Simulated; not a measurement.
# Sb10Hf2, BLYP: a self-consistent calculation at fixed positions

Program: an electronic-structure code (development build), plane waves with its own PAW datasets. The cell is a known structure type with other elements put in, then strained and with its atoms displaced. It was generated, and needn't be a real material.

## Input

Lengths are in Å, energies in eV and positions fractional. Keys for the starting density, mixing and convergence are left out.

```yaml
crystal:
  lattice:
    - [3.894429, 0.044174, 0.073332]
    - [1.866675, -6.459124, -0.148365]
    - [-0.253341, -0.350605, -13.160834]
  atoms:
    - { symbol: Sb, position: [0.680054, 0.66617, 0.75184] }
    - { symbol: Sb, position: [0.319064, 0.353596, 0.256] }
    - { symbol: Sb, position: [0.16817, 0.590854, 0.564898] }
    - { symbol: Sb, position: [0.760116, 0.443199, 0.066255] }
    - { symbol: Sb, position: [0.786104, 0.397303, 0.438649] }
    - { symbol: Sb, position: [0.203601, 0.579709, 0.928848] }
    - { symbol: Hf, position: [0.319915, 0.372206, 0.746723] }
    - { symbol: Hf, position: [0.689345, 0.615985, 0.241769] }
    - { symbol: Sb, position: [0.911259, 0.136595, 0.852218] }
    - { symbol: Sb, position: [0.024307, 0.860563, 0.352417] }
    - { symbol: Sb, position: [0.070204, 0.837424, 0.15918] }
    - { symbol: Sb, position: [0.909991, 0.12977, 0.643669] }
kpoints:
  mp_grid: { grid: [5, 3, 2], shift: [0.5, 0.5, 0.5] }
magnetization:
  spin_polarized: false
scf:
  occupations: { method: fermi_dirac }
  lower_state_search: "off"
hamiltonian:
  pseudopotentials: { kind: paw }
  xc: blyp
basis:
  ecutwfc: 420
```

## Result

- Free energy: -96495.4536 eV per cell, -8041.2878 eV per atom (its zero depends on the PAW datasets)
- Energy extrapolated to zero smearing: -96495.3180 eV per cell
- Valence electrons: 202
- k-points at the start of the run: 15
- Spin: not polarised

Electrons near each atom are the smooth valence density's integral over a sphere (radii in Å: Sb 1.40, Hf 1.40). The spheres may overlap, only waves up to 11 Å⁻¹ are summed, and the values aren't ionic charges.

| Atom | Electrons |
|---|---|
| Sb 1 | 13.28 |
| Sb 2 | 13.38 |
| Sb 3 | 13.21 |
| Sb 4 | 13.29 |
| Sb 5 | 13.17 |
| Sb 6 | 13.24 |
| Hf 7 | 24.40 |
| Hf 8 | 24.69 |
| Sb 9 | 13.21 |
| Sb 10 | 13.23 |
| Sb 11 | 13.43 |
| Sb 12 | 13.19 |

Long-wave Fourier components of the smooth valence density, as its integral over the cell times exp(-iG·r), in electrons:

| h k l | d, Å | Re | Im |
|---|---|---|---|
| 0 0 1 | 13.139 | -1.16 | -0.07 |
| 0 0 2 | 6.569 | -53.8 | -1.53 |
| 0 1 0 | 6.473 | -60.7 | 2.36 |
| 0 1 1 | 5.936 | 29.0 | 7.33 |
| 0 1 -1 | 5.685 | -36.3 | 0.37 |
| 0 1 2 | 4.742 | 12.3 | 1.82 |
| 0 1 -2 | 4.490 | 4.17 | -5.26 |
| 0 0 3 | 4.380 | -4.33 | 3.46 |
| 1 0 0 | 3.750 | 23.9 | 7.02 |
| 0 1 3 | 3.723 | -16.1 | -4.36 |
| 1 1 0 | 3.704 | 21.8 | 8.48 |
| 1 0 -1 | 3.656 | -24.3 | 0.78 |
| 1 1 -1 | 3.584 | 20.2 | -3.04 |
| 1 0 1 | 3.558 | 14.4 | -1.47 |

This state isn't known to be the ground state.
